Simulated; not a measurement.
# ZnTiO6La2, PBE: a self-consistent calculation at fixed positions

Program: an electronic-structure code (development build), plane waves with its own PAW datasets. The cell is disordered. It was generated, and needn't be a real material.

## Input

Lengths are in Å, energies in eV and positions fractional. Keys for the starting density, mixing and convergence are left out.

```yaml
crystal:
  lattice:
    - [5.033477, 0.423515, 0.138257]
    - [0.3737, 4.636273, -0.039043]
    - [0.428204, -0.237843, 5.459807]
  atoms:
    - { symbol: Zn, position: [0.088749, 0.347315, 0.105832] }
    - { symbol: Ti, position: [0.501534, 0.167937, 0.699882] }
    - { symbol: O, position: [0.961789, 0.049122, 0.306237] }
    - { symbol: O, position: [0.240375, 0.980014, 0.433471] }
    - { symbol: O, position: [0.821026, 0.804296, 0.447544] }
    - { symbol: O, position: [0.878369, 0.393881, 0.430911] }
    - { symbol: O, position: [0.487113, 0.121014, 0.302271] }
    - { symbol: O, position: [0.114829, 0.593342, 0.415654] }
    - { symbol: La, position: [0.037005, 0.843182, 0.829907] }
    - { symbol: La, position: [0.54324, 0.603249, 0.158172] }
kpoints:
  mp_grid: { grid: [4, 4, 4], shift: [0.5, 0.5, 0.0] }
magnetization:
  spin_polarized: false
scf:
  occupations: { method: fermi_dirac, width: 0.0185 }
  lower_state_search: "off"
hamiltonian:
  pseudopotentials: { kind: paw }
  xc: pbe
basis:
  ecutwfc: 420
```

## Result

- Free energy: -21704.1721 eV per cell, -2170.4172 eV per atom (its zero depends on the PAW datasets)
- Energy extrapolated to zero smearing: -21704.1670 eV per cell
- Valence electrons: 82
- k-points at the start of the run: 32
- Spin: not polarised

Electrons near each atom are the smooth valence density's integral over a sphere (radii in Å: Zn 1.40, Ti 1.40, O 0.95, La 1.40). The spheres may overlap, only waves up to 11 Å⁻¹ are summed, and the values aren't ionic charges.

| Atom | Electrons |
|---|---|
| Zn 1 | 12.11 |
| Ti 2 | 10.74 |
| O 3 | 5.68 |
| O 4 | 5.65 |
| O 5 | 5.64 |
| O 6 | 5.62 |
| O 7 | 5.61 |
| O 8 | 5.69 |
| La 9 | 8.47 |
| La 10 | 8.45 |

Long-wave Fourier components of the smooth valence density, as its integral over the cell times exp(-iG·r), in electrons:

| h k l | d, Å | Re | Im |
|---|---|---|---|
| 0 0 1 | 5.443 | -10.0 | -15.8 |
| 1 0 0 | 4.955 | 9.28 | -4.60 |
| 0 1 0 | 4.580 | 4.37 | -6.53 |
| 1 0 1 | 3.884 | -0.67 | -11.5 |
| 1 1 0 | 3.688 | -8.85 | 4.32 |
| 0 1 -1 | 3.619 | -6.27 | -9.72 |
| 1 0 -1 | 3.478 | 0.89 | 3.73 |
| 0 1 1 | 3.400 | -9.46 | 3.42 |
| 1 -1 0 | 3.111 | -2.76 | -5.81 |
| 1 1 1 | 3.099 | -10.5 | -2.00 |
| 1 1 -1 | 3.010 | 12.1 | -7.03 |
| 1 -1 1 | 2.842 | 18.7 | 8.89 |
| 0 0 2 | 2.721 | -2.49 | 5.39 |
| 1 -1 -1 | 2.579 | -5.05 | 13.5 |

This state isn't known to be the ground state.
